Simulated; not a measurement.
# Fe2O2Cl2, PBE with spin-orbit coupling: a self-consistent calculation at fixed positions

Program: an electronic-structure code (development build), plane waves with its own PAW datasets. The cell is strained, with displaced atoms. It was generated, and needn't be a real material.

## Input

Lengths are in Å, energies in eV and positions fractional. Keys for the starting density, mixing and convergence are left out.

```yaml
crystal:
  lattice:
    - [3.902833, 0.172629, -0.004349]
    - [0.365974, 7.906477, -0.218402]
    - [-0.003827, -0.090657, 3.32966]
  atoms:
    - { symbol: Fe, position: [0.985808, 0.085974, 0.532993], spin: 4, spin_axis: [-0.99243, -0.07497, 0.09725] }
    - { symbol: Fe, position: [0.51745, 0.890941, 0.921954], spin: 4, spin_axis: [-0.99243, -0.07497, 0.09725] }
    - { symbol: O, position: [0.998558, 0.920062, 0.026192] }
    - { symbol: O, position: [0.49854, 0.083097, 0.512594] }
    - { symbol: Cl, position: [0.02994, 0.31138, 0.997787] }
    - { symbol: Cl, position: [0.524473, 0.694454, 0.527143] }
kpoints:
  mp_grid: { grid: [5, 3, 5], shift: [0.5, 0.0, 0.5] }
magnetization:
  noncollinear: true
  spin_orbit: true
scf:
  occupations: { method: fermi_dirac, width: 0.0123 }
hamiltonian:
  pseudopotentials: { kind: paw_fr }
  xc: pbe
basis:
  ecutwfc: 420
```

## Result

- Free energy: -12255.0266 eV per cell, -2042.5044 eV per atom (its zero depends on the PAW datasets)
- Energy extrapolated to zero smearing: -12255.0255 eV per cell
- Valence electrons: 58
- k-points at the start of the run: 75
- Spin: spinor wavefunctions
- Total spin moment of the cell: about (0.1, -4.3, 6.6) μB

Electrons near each atom are the smooth valence density's integral over a sphere (radii in Å: Fe 1.40, O 0.95, Cl 1.28). The spheres may overlap, only waves up to 11 Å⁻¹ are summed, and the values aren't ionic charges. The spin moments are the program's own, under a smooth weight round each atom that overlaps its neighbours', so an atom can show some of a neighbour's spin and they needn't add up to the total.

| Atom | Electrons | Spin moment (x, y, z), μB |
|---|---|---|
| Fe 1 | 15.70 | 0.69, -0.60, 3.21 |
| Fe 2 | 15.97 | -0.55, -2.78, 2.05 |
| O 3 | 5.65 | -0.01, -0.40, 0.55 |
| O 4 | 5.62 | 0.05, -0.30, 0.59 |
| Cl 5 | 6.17 | 0.05, -0.04, 0.22 |
| Cl 6 | 6.39 | -0.07, -0.34, 0.25 |

Long-wave Fourier components of the smooth valence density, as its integral over the cell times exp(-iG·r), in electrons:

| h k l | d, Å | Re | Im |
|---|---|---|---|
| 0 1 0 | 7.874 | 29.9 | 1.71 |
| 0 2 0 | 3.937 | 6.73 | 1.49 |
| 1 0 0 | 3.891 | -0.02 | 2.36 |
| 1 1 0 | 3.620 | -0.77 | -15.1 |
| 1 -1 0 | 3.369 | 2.51 | 18.3 |
| 0 0 1 | 3.326 | -1.09 | 8.44 |
| 0 1 -1 | 3.126 | 0.32 | 4.07 |
| 0 1 1 | 3.005 | -4.09 | 15.3 |
| 1 2 0 | 2.901 | 3.68 | -7.97 |
| 1 -2 0 | 2.650 | 2.91 | 9.49 |
| 0 3 0 | 2.625 | -0.14 | -1.46 |
| 0 2 -1 | 2.612 | -0.91 | 26.9 |
| 1 0 1 | 2.530 | -6.61 | -4.78 |
| 1 0 -1 | 2.526 | -5.10 | 3.36 |

This state isn't known to be the ground state.
